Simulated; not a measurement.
# SnLiPd2, a composed functional: a self-consistent calculation at fixed positions

Program: an electronic-structure code (development build), plane waves with its own PAW datasets. The cell is strained, with displaced atoms. It was generated, and needn't be a real material.

## Input

Lengths are in Å, energies in eV and positions fractional. Keys for the starting density, mixing and convergence are left out.

```yaml
crystal:
  lattice:
    - [0.026553, 3.105692, 3.130086]
    - [3.134629, 0.022646, 3.133994]
    - [3.14034, 3.115311, 0.016935]
  atoms:
    - { symbol: Sn, position: [0.979696, 0.028993, 0.994906], spin: 0.0 }
    - { symbol: Li, position: [0.516906, 0.549907, 0.482147], spin: 0.0 }
    - { symbol: Pd, position: [0.241378, 0.196165, 0.26627], spin: 1.0 }
    - { symbol: Pd, position: [0.710812, 0.727785, 0.856802], spin: 1.0 }
kpoints:
  mp_grid: { grid: [3, 3, 3], shift: [0, 0, 0] }
magnetization:
  spin_polarized: true
scf:
  occupations: { method: fermi_dirac }
hamiltonian:
  pseudopotentials: { kind: paw }
  xc: { preset: r2scan0, exx: 0.139 }
basis:
  ecutwfc: 500
```

## Result

The hybrid ran on the mesh above. Its free energy and density were then corrected to a 5×5×5 mesh, by adding the change that an r2SCAN run showed between the two meshes.

- Free energy: -20215.8926 eV per cell, -5053.9732 eV per atom (its zero depends on the PAW datasets)
- Valence electrons: 53
- k-points at the start of the run: 14
- Spin: collinear, with every site's spin moment under 0.01 μB

Electrons near each atom are the smooth valence density's integral over a sphere (radii in Å: Sn 1.40, Li 1.40, Pd 1.40). The spheres may overlap, only waves up to 11 Å⁻¹ are summed, and the values aren't ionic charges.

| Atom | Electrons |
|---|---|
| Sn 1 | 12.53 |
| Li 2 | 3.30 |
| Pd 3 | 17.53 |
| Pd 4 | 17.54 |

Long-wave Fourier components of the smooth valence density, as its integral over the cell times exp(-iG·r), in electrons:

| h k l | d, Å | Re | Im |
|---|---|---|---|
| 1 1 1 | 3.623 | -0.18 | 0.40 |
| 0 0 1 | 3.597 | 14.2 | -2.78 |
| 0 1 0 | 3.588 | 9.77 | -0.40 |
| 1 0 0 | 3.582 | 4.67 | 1.03 |
| 0 1 1 | 3.124 | -11.9 | 1.64 |
| 1 1 0 | 3.123 | -12.2 | -10.5 |
| 1 0 1 | 3.099 | -12.7 | 6.92 |
| 1 2 1 | 2.216 | 22.5 | 1.67 |
| 1 1 2 | 2.212 | 20.7 | -5.60 |
| 2 1 1 | 2.204 | 23.8 | 2.52 |
| 1 0 -1 | 2.201 | 20.9 | 8.27 |
| 0 1 -1 | 2.195 | 20.6 | 7.82 |
| 1 -1 0 | 2.189 | 23.5 | 0.64 |
| 1 2 2 | 1.892 | 11.9 | -1.36 |

This state isn't known to be the ground state.
